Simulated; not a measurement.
# CoO2H2, a composed functional: a self-consistent calculation at fixed positions

Program: an electronic-structure code (development build), plane waves with its own PAW datasets. The cell is a crystal's, with a point defect. It was generated, and needn't be a real material.

## Input

Lengths are in Å, energies in eV and positions fractional. Keys for the starting density, mixing and convergence are left out.

```yaml
crystal:
  lattice:
    - [3.20055, 0.075051, -0.049959]
    - [-1.535279, 2.741995, 0.023631]
    - [-0.072962, -0.002275, 4.782897]
  atoms:
    - { symbol: Co, position: [0.007161, 0.012112, 0.001863] }
    - { symbol: O, position: [0.325885, 0.634775, 0.219308] }
    - { symbol: H, position: [0.676518, 0.340709, 0.778031] }
    - { symbol: H, position: [0.339844, 0.666134, 0.434575] }
    - { symbol: O, position: [0.664188, 0.318631, 0.572827] }
kpoints:
  mp_grid: { grid: [6, 6, 4], shift: [0.0, 0.0, 0.5] }
magnetization:
  spin_polarized: false
scf:
  occupations: { method: fermi_dirac, width: 0.0201 }
  lower_state_search: "off"
hamiltonian:
  pseudopotentials: { kind: paw }
  xc: { exchange: r2scan, correlation: pbesol }
basis:
  ecutwfc: 500
```

## Result

- Free energy: -6303.0490 eV per cell, -1260.6098 eV per atom (its zero depends on the PAW datasets)
- Energy extrapolated to zero smearing: -6303.0467 eV per cell
- Valence electrons: 31
- k-points at the start of the run: 72
- Spin: not polarised

Electrons near each atom are the smooth valence density's integral over a sphere (radii in Å: Co 1.39, O 0.95, H 0.66). The spheres may overlap, only waves up to 11 Å⁻¹ are summed, and the values aren't ionic charges.

| Atom | Electrons |
|---|---|
| Co 1 | 16.13 |
| O 2 | 5.74 |
| H 3 | 1.07 |
| H 4 | 0.86 |
| O 5 | 5.72 |

Long-wave Fourier components of the smooth valence density, as the integral over the cell of the density times exp(-iG·r), in electrons:

| h k l | d, Å | Re | Im |
|---|---|---|---|
| 0 0 1 | 4.781 | 10.3 | -2.62 |
| 1 0 0 | 2.829 | 7.49 | -0.57 |
| 0 1 0 | 2.777 | 6.94 | -1.65 |
| 1 -1 0 | 2.716 | 7.55 | 0.76 |
| 1 0 -1 | 2.464 | 18.1 | -4.32 |
| 1 0 1 | 2.406 | 7.34 | -3.11 |
| 0 1 1 | 2.402 | 16.8 | 3.81 |
| 0 1 -1 | 2.401 | 7.29 | 0.94 |
| 0 0 2 | 2.391 | 9.70 | -4.37 |
| 1 -1 -1 | 2.389 | 7.44 | 3.31 |
| 1 -1 1 | 2.336 | 17.6 | 3.40 |
| 1 0 -2 | 1.851 | 8.36 | 1.59 |
| 1 -1 -2 | 1.818 | 9.86 | -4.01 |
| 0 1 2 | 1.812 | 8.57 | -2.35 |

This state isn't known to be the ground state. Spin polarisation was switched off, and a magnetic state may lie much lower.
